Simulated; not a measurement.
# Bi2Pd3RhO8Li2, r2SCAN: a self-consistent calculation at fixed positions

Program: an electronic-structure code (development build), plane waves with its own PAW datasets. The cell is a crystal's, with a point defect. It was generated, and needn't be a real material.

## Input

Lengths are in Å, energies in eV and positions fractional. Keys for the starting density, mixing and convergence are left out.

```yaml
crystal:
  lattice:
    - [6.636315, -0.042909, -0.038508]
    - [-0.042909, 6.730851, -0.005455]
    - [-0.02427, -0.003438, 4.229538]
  atoms:
    - { symbol: Bi, position: [0.250312, 0.254067, 0.505977] }
    - { symbol: Bi, position: [0.752648, 0.751246, 0.528473] }
    - { symbol: Pd, position: [0.99893, 0.984802, 0.006213] }
    - { symbol: Pd, position: [0.49548, 0.00992, 0.00125] }
    - { symbol: Rh, position: [0.497277, 0.495089, 0.988061] }
    - { symbol: Pd, position: [0.000803, 0.507693, 0.015346] }
    - { symbol: O, position: [0.256325, 0.962065, 0.212113] }
    - { symbol: O, position: [0.528296, 0.257837, 0.236466] }
    - { symbol: O, position: [0.244911, 0.518544, 0.24073] }
    - { symbol: O, position: [0.978822, 0.251313, 0.233993] }
    - { symbol: O, position: [0.749151, 0.021501, 0.74475] }
    - { symbol: O, position: [0.018255, 0.751348, 0.74991] }
    - { symbol: O, position: [0.733557, 0.481399, 0.774414] }
    - { symbol: O, position: [0.465916, 0.743709, 0.769368] }
    - { symbol: Li, position: [0.748484, 0.237706, 0.482329] }
    - { symbol: Li, position: [0.251937, 0.758663, 0.508605] }
kpoints:
  mp_grid: { grid: [3, 3, 4], shift: [0.5, 0.0, 0.5] }
magnetization:
  spin_polarized: false
scf:
  occupations: { method: fermi_dirac }
  lower_state_search: "off"
hamiltonian:
  pseudopotentials: { kind: paw }
  xc: r2scan
total_charge: 1
basis:
  ecutwfc: 500
```

## Result

- Free energy: -57160.7697 eV per cell, -3572.5481 eV per atom (its zero depends on the PAW datasets)
- Energy extrapolated to zero smearing: -57160.6668 eV per cell
- Valence electrons: 154
- k-points at the start of the run: 18
- Spin: not polarised

Electrons near each atom are the smooth valence density's integral over a sphere (radii in Å: Bi 1.40, Pd 1.40, Rh 1.40, O 0.95, Li 1.40). The spheres may overlap, only waves up to 11 Å⁻¹ are summed, and the values aren't ionic charges.

| Atom | Electrons |
|---|---|
| Bi 1 | 12.87 |
| Bi 2 | 13.16 |
| Pd 3 | 17.85 |
| Pd 4 | 17.88 |
| Rh 5 | 17.00 |
| Pd 6 | 17.87 |
| O 7 | 5.80 |
| O 8 | 5.80 |
| O 9 | 5.82 |
| O 10 | 5.75 |
| O 11 | 5.80 |
| O 12 | 5.86 |
| O 13 | 5.83 |
| O 14 | 5.77 |
| Li 15 | 4.31 |
| Li 16 | 4.34 |

Long-wave Fourier components of the smooth valence density, as its integral over the cell times exp(-iG·r), in electrons:

| h k l | d, Å | Re | Im |
|---|---|---|---|
| 0 1 0 | 6.730 | 0.40 | 1.43 |
| 1 0 0 | 6.636 | 0.58 | -0.83 |
| 1 -1 0 | 4.756 | 10.4 | -3.18 |
| 1 1 0 | 4.695 | -11.1 | 4.26 |
| 0 0 1 | 4.229 | 34.1 | 1.15 |
| 1 0 -1 | 3.585 | 17.1 | 1.71 |
| 0 1 -1 | 3.584 | 18.6 | 0.55 |
| 0 1 1 | 3.578 | -17.0 | 0.85 |
| 1 0 1 | 3.548 | -16.5 | -4.23 |
| 0 2 0 | 3.365 | 26.2 | 1.94 |
| 2 0 0 | 3.318 | 26.4 | 1.06 |
| 1 -1 -1 | 3.172 | -14.1 | -8.66 |
| 1 1 -1 | 3.157 | 12.2 | -0.06 |
| 1 -1 1 | 3.149 | -13.6 | 0.66 |

This state isn't known to be the ground state.
